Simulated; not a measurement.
# HoBiKZnF3, PBE: a self-consistent calculation at fixed positions

Program: an electronic-structure code (development build), plane waves with its own PAW datasets. The cell is a stack of two films. It was generated, and needn't be a real material.

## Input

Lengths are in Å, energies in eV and positions fractional. Keys for the starting density, mixing and convergence are left out.

```yaml
crystal:
  lattice:
    - [4.281804, -0.075912, 0.030213]
    - [-0.075912, 4.19934, -0.01681]
    - [0.056955, -0.031689, 8.108918]
  atoms:
    - { symbol: Ho, position: [0.000209, 0.246688, 0.20891] }
    - { symbol: Bi, position: [0.503026, 0.759767, 0.207202] }
    - { symbol: K, position: [0.193937, 0.038935, 0.577659] }
    - { symbol: Zn, position: [0.693606, 0.545943, 0.806211] }
    - { symbol: F, position: [0.186584, 0.545174, 0.808614] }
    - { symbol: F, position: [0.690068, 0.046188, 0.811178] }
    - { symbol: F, position: [0.690414, 0.548608, 0.579732] }
kpoints:
  mp_grid: { grid: [4, 4, 3], shift: [0.5, 0.5, 0.5] }
magnetization:
  spin_polarized: false
scf:
  occupations: { method: fermi_dirac }
  lower_state_search: "off"
hamiltonian:
  pseudopotentials: { kind: paw }
  xc: pbe
basis:
  ecutwfc: 420
```

## Result

- Free energy: -30998.9886 eV per cell, -4428.4269 eV per atom (its zero depends on the PAW datasets)
- Energy extrapolated to zero smearing: -30998.6417 eV per cell
- Valence electrons: 78
- k-points at the start of the run: 24
- Spin: not polarised

Electrons near each atom are the smooth valence density's integral over a sphere (radii in Å: Ho 1.40, Bi 1.40, K 1.40, Zn 1.40, F 0.96). The spheres may overlap, only waves up to 11 Å⁻¹ are summed, and the values aren't ionic charges.

| Atom | Electrons |
|---|---|
| Ho 1 | 18.98 |
| Bi 2 | 13.07 |
| K 3 | 7.82 |
| Zn 4 | 11.47 |
| F 5 | 6.68 |
| F 6 | 6.69 |
| F 7 | 6.71 |

Long-wave Fourier components of the smooth valence density, as its integral over the cell times exp(-iG·r), in electrons:

| h k l | d, Å | Re | Im |
|---|---|---|---|
| 0 0 1 | 8.108 | 4.36 | -1.55 |
| 1 0 0 | 4.279 | 2.22 | 9.12 |
| 0 1 0 | 4.197 | -8.03 | -2.49 |
| 0 0 2 | 4.054 | -32.5 | -9.05 |
| 1 0 1 | 3.807 | -7.72 | -5.28 |
| 1 0 -1 | 3.763 | 8.43 | 11.6 |
| 0 1 -1 | 3.739 | 5.34 | 8.49 |
| 0 1 1 | 3.716 | -10.9 | -10.1 |
| 1 -1 0 | 3.051 | 4.46 | 15.0 |
| 1 0 2 | 2.964 | -7.85 | -10.1 |
| 1 1 0 | 2.944 | 0.00 | -28.7 |
| 0 1 -2 | 2.927 | 9.11 | 8.48 |
| 1 0 -2 | 2.923 | 1.38 | -1.47 |
| 0 1 2 | 2.905 | 1.52 | -1.33 |

This state isn't known to be the ground state.
